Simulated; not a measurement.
# Cs3As2O8H, PBE: a self-consistent calculation at fixed positions

Program: an electronic-structure code (development build), plane waves with its own PAW datasets. The cell is a known structure type with other elements put in, at an estimated volume. It was generated, and needn't be a real material.

## Input

Lengths are in Å, energies in eV and positions fractional. Keys for the starting density, mixing and convergence are left out.

```yaml
crystal:
  lattice:
    - [5.361442, 3.142207, 0.0]
    - [5.361442, -3.142207, 0.0]
    - [3.176381, 0.0, -7.687433]
  atoms:
    - { symbol: Cs, position: [0.0, 0.0, 0.0] }
    - { symbol: Cs, position: [0.19761, 0.19761, 0.39275] }
    - { symbol: Cs, position: [0.80239, 0.80239, 0.60725] }
    - { symbol: As, position: [0.42686, 0.42686, 0.76527] }
    - { symbol: As, position: [0.57314, 0.57314, 0.23473] }
    - { symbol: O, position: [0.6978, 0.27512, 0.30896] }
    - { symbol: O, position: [0.72488, 0.3022, 0.69104] }
    - { symbol: O, position: [0.3022, 0.72488, 0.69104] }
    - { symbol: O, position: [0.27512, 0.6978, 0.30896] }
    - { symbol: O, position: [0.3905, 0.3905, 0.9789] }
    - { symbol: O, position: [0.6095, 0.6095, 0.0211] }
    - { symbol: O, position: [0.28748, 0.28748, 0.7374] }
    - { symbol: O, position: [0.71252, 0.71252, 0.2626] }
    - { symbol: H, position: [0.5, 0.5, 0.0] }
kpoints:
  mp_grid: { grid: [4, 4, 3], shift: [0.0, 0.0, 0.0] }
magnetization:
  spin_polarized: false
scf:
  occupations: { method: methfessel_paxton, width: 0.1142 }
  lower_state_search: "off"
hamiltonian:
  pseudopotentials: { kind: paw }
  xc: pbe
total_charge: -1
basis:
  ecutwfc: 420
```

## Result

- Free energy: -31272.5053 eV per cell, -2233.7504 eV per atom (its zero depends on the PAW datasets)
- Energy extrapolated to zero smearing: -31272.5016 eV per cell
- Valence electrons: 107
- k-points at the start of the run: 17
- Spin: not polarised

Electrons near each atom are the smooth valence density's integral over a sphere (radii in Å: Cs 1.40, As 1.40, O 0.95, H 0.66). The spheres may overlap, only waves up to 11 Å⁻¹ are summed, and the values aren't ionic charges.

| Atom | Electrons |
|---|---|
| Cs 1 | 6.73 |
| Cs 2 | 6.73 |
| Cs 3 | 6.73 |
| As 4 | 18.09 |
| As 5 | 18.09 |
| O 6 | 5.84 |
| O 7 | 5.84 |
| O 8 | 5.84 |
| O 9 | 5.84 |
| O 10 | 5.86 |
| O 11 | 5.86 |
| O 12 | 5.84 |
| O 13 | 5.84 |
| H 14 | 0.76 |

Long-wave Fourier components of the smooth valence density, as its integral over the cell times exp(-iG·r), in electrons:

| h k l | d, Å | Re | Im |
|---|---|---|---|
| 0 0 1 | 7.687 | 1.46 | 0.00 |
| 1 0 0 | 5.307 | -29.9 | 0.00 |
| 0 1 0 | 5.307 | -29.9 | 0.00 |
| 1 1 1 | 5.157 | -16.8 | 0.00 |
| 1 1 0 | 4.955 | 26.4 | 0.00 |
| 0 1 1 | 4.856 | 9.07 | 0.00 |
| 1 0 1 | 4.856 | 9.07 | 0.00 |
| 0 1 -1 | 4.002 | -21.3 | 0.00 |
| 1 0 -1 | 4.002 | -21.3 | 0.00 |
| 0 0 2 | 3.844 | -30.4 | 0.00 |
| 1 1 2 | 3.826 | -16.0 | 0.00 |
| 1 1 -1 | 3.587 | 29.2 | 0.00 |
| 0 1 2 | 3.468 | 30.3 | 0.00 |
| 1 0 2 | 3.468 | 30.3 | 0.00 |

This state isn't known to be the ground state.
